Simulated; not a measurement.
# Se2Ir2, r2SCAN: a self-consistent calculation at fixed positions

Program: an electronic-structure code (development build), plane waves with its own PAW datasets. The cell is a known structure type with other elements put in, at an estimated volume. It was generated, and needn't be a real material.

## Input

Lengths are in Å, energies in eV and positions fractional. Keys for the starting density, mixing and convergence are left out.

```yaml
crystal:
  lattice:
    - [4.70249373, 0.0, 0.0]
    - [0.0, 4.70249373, 0.0]
    - [0.0, 0.0, 3.94564194]
  atoms:
    - { symbol: Se, position: [0.0, 0.5, 0.5] }
    - { symbol: Se, position: [0.5, 0.0, 0.5] }
    - { symbol: Ir, position: [0.0, 0.0, 0.0] }
    - { symbol: Ir, position: [0.5, 0.5, 0.0] }
kpoints:
  mp_grid: { grid: [4, 4, 5], shift: [0.0, 0.0, 0.0] }
magnetization:
  spin_polarized: false
scf:
  occupations: { method: tetrahedron }
  lower_state_search: "off"
hamiltonian:
  pseudopotentials: { kind: paw }
  xc: r2scan
basis:
  ecutwfc: 500
```

## Result

- Free energy: -34848.1240 eV per cell, -8712.0310 eV per atom (its zero depends on the PAW datasets)
- Valence electrons: 66
- k-points at the start of the run: 18
- Spin: not polarised

Electrons near each atom are the smooth valence density's integral over a sphere (radii in Å: Se 1.40, Ir 1.40). The spheres may overlap, only waves up to 11 Å⁻¹ are summed, and the values aren't ionic charges.

| Atom | Electrons |
|---|---|
| Se 1 | 14.61 |
| Se 2 | 14.61 |
| Ir 3 | 15.41 |
| Ir 4 | 15.41 |

Long-wave Fourier components of the smooth valence density, as its integral over the cell times exp(-iG·r), in electrons:

| h k l | d, Å | Re | Im |
|---|---|---|---|
| 0 0 1 | 3.946 | -0.38 | 0.00 |
| 1 1 0 | 3.325 | -1.16 | 0.00 |
| 1 -1 0 | 3.325 | -1.16 | 0.00 |
| 1 1 1 | 2.543 | 35.6 | 0.00 |
| 1 1 -1 | 2.543 | 35.6 | 0.00 |
| 1 -1 1 | 2.543 | 35.6 | 0.00 |
| 1 -1 -1 | 2.543 | 35.6 | 0.00 |
| 0 2 0 | 2.351 | 32.9 | 0.00 |
| 2 0 0 | 2.351 | 32.9 | 0.00 |
| 0 2 1 | 2.020 | -3.98 | 0.00 |
| 0 2 -1 | 2.020 | -3.98 | 0.00 |
| 2 0 1 | 2.020 | -3.98 | 0.00 |
| 2 0 -1 | 2.020 | -3.98 | 0.00 |
| 0 0 2 | 1.973 | 26.5 | 0.00 |

This state isn't known to be the ground state.
